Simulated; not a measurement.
# Ba3Yb4C9, revPBE: a self-consistent calculation at fixed positions

Program: an electronic-structure code (development build), plane waves with its own PAW datasets. The cell is a known structure type with other elements put in, at an estimated volume. It was generated, and needn't be a real material.

## Input

Lengths are in Å, energies in eV and positions fractional. Keys for the starting density, mixing and convergence are left out.

```yaml
crystal:
  lattice:
    - [2.960382, 5.127529, 0.0]
    - [-2.960382, 5.127529, 0.0]
    - [0.0, -3.418353, 8.133835]
  atoms:
    - { symbol: Ba, position: [0.0, 0.0, 0.0] }
    - { symbol: Ba, position: [0.1628, 0.1628, 0.4884] }
    - { symbol: Ba, position: [0.5771, 0.5771, 0.7313] }
    - { symbol: Yb, position: [0.4251, 0.4251, 0.2753] }
    - { symbol: Yb, position: [0.8658, 0.8658, 0.5974] }
    - { symbol: Yb, position: [0.7382, 0.7382, 0.2146] }
    - { symbol: Yb, position: [0.3015, 0.3015, 0.9045] }
    - { symbol: C, position: [0.142, 0.019, 0.744] }
    - { symbol: C, position: [0.583, 0.142, 0.744] }
    - { symbol: C, position: [0.019, 0.583, 0.744] }
    - { symbol: C, position: [0.125, 0.573, 0.411] }
    - { symbol: C, position: [0.713, 0.125, 0.411] }
    - { symbol: C, position: [0.573, 0.713, 0.411] }
    - { symbol: C, position: [0.038, 0.435, 0.084] }
    - { symbol: C, position: [0.611, 0.038, 0.084] }
    - { symbol: C, position: [0.435, 0.611, 0.084] }
kpoints:
  mp_grid: { grid: [4, 4, 3], shift: [0.5, 0.5, 0.5] }
magnetization:
  spin_polarized: false
scf:
  occupations: { method: gaussian, width: 0.185 }
  lower_state_search: "off"
hamiltonian:
  pseudopotentials: { kind: paw }
  xc: revpbe
basis:
  ecutwfc: 420
```

## Result

- Free energy: -75326.0914 eV per cell, -4707.8807 eV per atom (its zero depends on the PAW datasets)
- Energy extrapolated to zero smearing: -75326.0001 eV per cell
- Valence electrons: 162
- k-points at the start of the run: 24
- Spin: not polarised

Electrons near each atom are the smooth valence density's integral over a sphere (radii in Å: Ba 1.40, Yb 1.40, C 1.06). The spheres may overlap, only waves up to 11 Å⁻¹ are summed, and the values aren't ionic charges.

| Atom | Electrons |
|---|---|
| Ba 1 | 7.63 |
| Ba 2 | 7.59 |
| Ba 3 | 7.52 |
| Yb 4 | 22.79 |
| Yb 5 | 22.97 |
| Yb 6 | 22.79 |
| Yb 7 | 22.80 |
| C 8 | 3.63 |
| C 9 | 3.63 |
| C 10 | 3.63 |
| C 11 | 3.57 |
| C 12 | 3.57 |
| C 13 | 3.57 |
| C 14 | 3.59 |
| C 15 | 3.59 |
| C 16 | 3.59 |

Long-wave Fourier components of the smooth valence density, as its integral over the cell times exp(-iG·r), in electrons:

| h k l | d, Å | Re | Im |
|---|---|---|---|
| 0 0 1 | 8.134 | 0.34 | -11.0 |
| 0 1 0 | 5.018 | -9.75 | 5.55 |
| 1 1 -1 | 5.018 | -9.75 | -5.54 |
| 1 0 0 | 5.018 | -9.75 | 5.54 |
| 1 1 0 | 4.727 | -23.0 | 41.1 |
| 0 1 -1 | 4.727 | -23.0 | -41.1 |
| 1 0 -1 | 4.727 | -23.0 | -41.1 |
| 0 0 2 | 4.067 | -17.0 | -3.34 |
| 0 1 1 | 3.925 | 0.87 | 2.74 |
| 1 1 -2 | 3.925 | 0.87 | -2.74 |
| 1 0 1 | 3.925 | 0.87 | 2.74 |
| 0 1 -2 | 3.535 | -12.3 | 5.22 |
| 1 1 1 | 3.535 | -12.3 | -5.22 |
| 1 0 -2 | 3.535 | -12.3 | 5.22 |

This state isn't known to be the ground state.
